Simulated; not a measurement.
# Na2Cu2Se8Lu4, r2SCAN: a self-consistent calculation at fixed positions

Program: an electronic-structure code (development build), plane waves with its own PAW datasets. The cell is disordered. It was generated, and needn't be a real material.

## Input

Lengths are in Å, energies in eV and positions fractional. Keys for the starting density, mixing and convergence are left out.

```yaml
crystal:
  lattice:
    - [6.067846, 0.903406, 0.876058]
    - [-0.193164, 8.033084, -0.749279]
    - [1.035016, 0.324372, 7.971778]
  atoms:
    - { symbol: Na, position: [0.021733, 0.401383, 0.665925] }
    - { symbol: Na, position: [0.467346, 0.127265, 0.273729] }
    - { symbol: Cu, position: [0.76829, 0.115933, 0.749481] }
    - { symbol: Cu, position: [0.260655, 0.608696, 0.847977] }
    - { symbol: Se, position: [0.949838, 0.793874, 0.604851] }
    - { symbol: Se, position: [0.496232, 0.877781, 0.793031] }
    - { symbol: Se, position: [0.643335, 0.770663, 0.354342] }
    - { symbol: Se, position: [0.20482, 0.033593, 0.596965] }
    - { symbol: Lu, position: [0.245945, 0.780026, 0.208465] }
    - { symbol: Lu, position: [0.168826, 0.180583, 0.958801] }
    - { symbol: Lu, position: [0.838446, 0.855511, 0.994486] }
    - { symbol: Lu, position: [0.591421, 0.423086, 0.013295] }
    - { symbol: Se, position: [0.719198, 0.391998, 0.341245] }
    - { symbol: Se, position: [0.965285, 0.112312, 0.328278] }
    - { symbol: Se, position: [0.479553, 0.266364, 0.605367] }
    - { symbol: Se, position: [0.646395, 0.597928, 0.609419] }
kpoints:
  mp_grid: { grid: [3, 3, 3], shift: [0.5, 0.5, 0.0] }
magnetization:
  spin_polarized: false
scf:
  occupations: { method: fermi_dirac }
  lower_state_search: "off"
hamiltonian:
  pseudopotentials: { kind: paw }
  xc: r2scan
total_charge: 1
basis:
  ecutwfc: 500
```

## Result

- Free energy: -119051.5656 eV per cell, -7440.7229 eV per atom (its zero depends on the PAW datasets)
- Energy extrapolated to zero smearing: -119051.4188 eV per cell
- Valence electrons: 283
- k-points at the start of the run: 14
- Spin: not polarised

Electrons near each atom are the smooth valence density's integral over a sphere (radii in Å: Na 1.40, Cu 1.40, Se 1.40, Lu 1.40). The spheres may overlap, only waves up to 11 Å⁻¹ are summed, and the values aren't ionic charges.

| Atom | Electrons |
|---|---|
| Na 1 | 8.33 |
| Na 2 | 8.35 |
| Cu 3 | 18.32 |
| Cu 4 | 18.24 |
| Se 5 | 15.01 |
| Se 6 | 15.00 |
| Se 7 | 14.97 |
| Se 8 | 14.99 |
| Lu 9 | 22.63 |
| Lu 10 | 22.67 |
| Lu 11 | 22.68 |
| Lu 12 | 22.65 |
| Se 13 | 15.03 |
| Se 14 | 14.96 |
| Se 15 | 15.03 |
| Se 16 | 15.11 |

Long-wave Fourier components of the smooth valence density, as its integral over the cell times exp(-iG·r), in electrons:

| h k l | d, Å | Re | Im |
|---|---|---|---|
| 0 1 0 | 7.991 | 23.9 | 8.90 |
| 0 0 1 | 7.712 | 11.9 | 27.5 |
| 1 0 0 | 5.914 | -11.8 | 14.8 |
| 0 1 -1 | 5.811 | -11.6 | 1.33 |
| 1 0 1 | 5.494 | 3.53 | -18.6 |
| 0 1 1 | 5.319 | 5.07 | 4.18 |
| 1 1 0 | 5.076 | 35.2 | -10.0 |
| 1 1 1 | 4.652 | -12.4 | -2.91 |
| 1 -1 0 | 4.486 | 32.5 | -14.4 |
| 1 -1 1 | 4.412 | -8.53 | 25.7 |
| 1 0 -1 | 4.164 | -2.18 | -17.0 |
| 0 2 0 | 3.996 | -31.7 | 2.79 |
| 1 1 -1 | 3.921 | 32.5 | 36.5 |
| 0 0 2 | 3.856 | -6.45 | 1.21 |

This state isn't known to be the ground state.
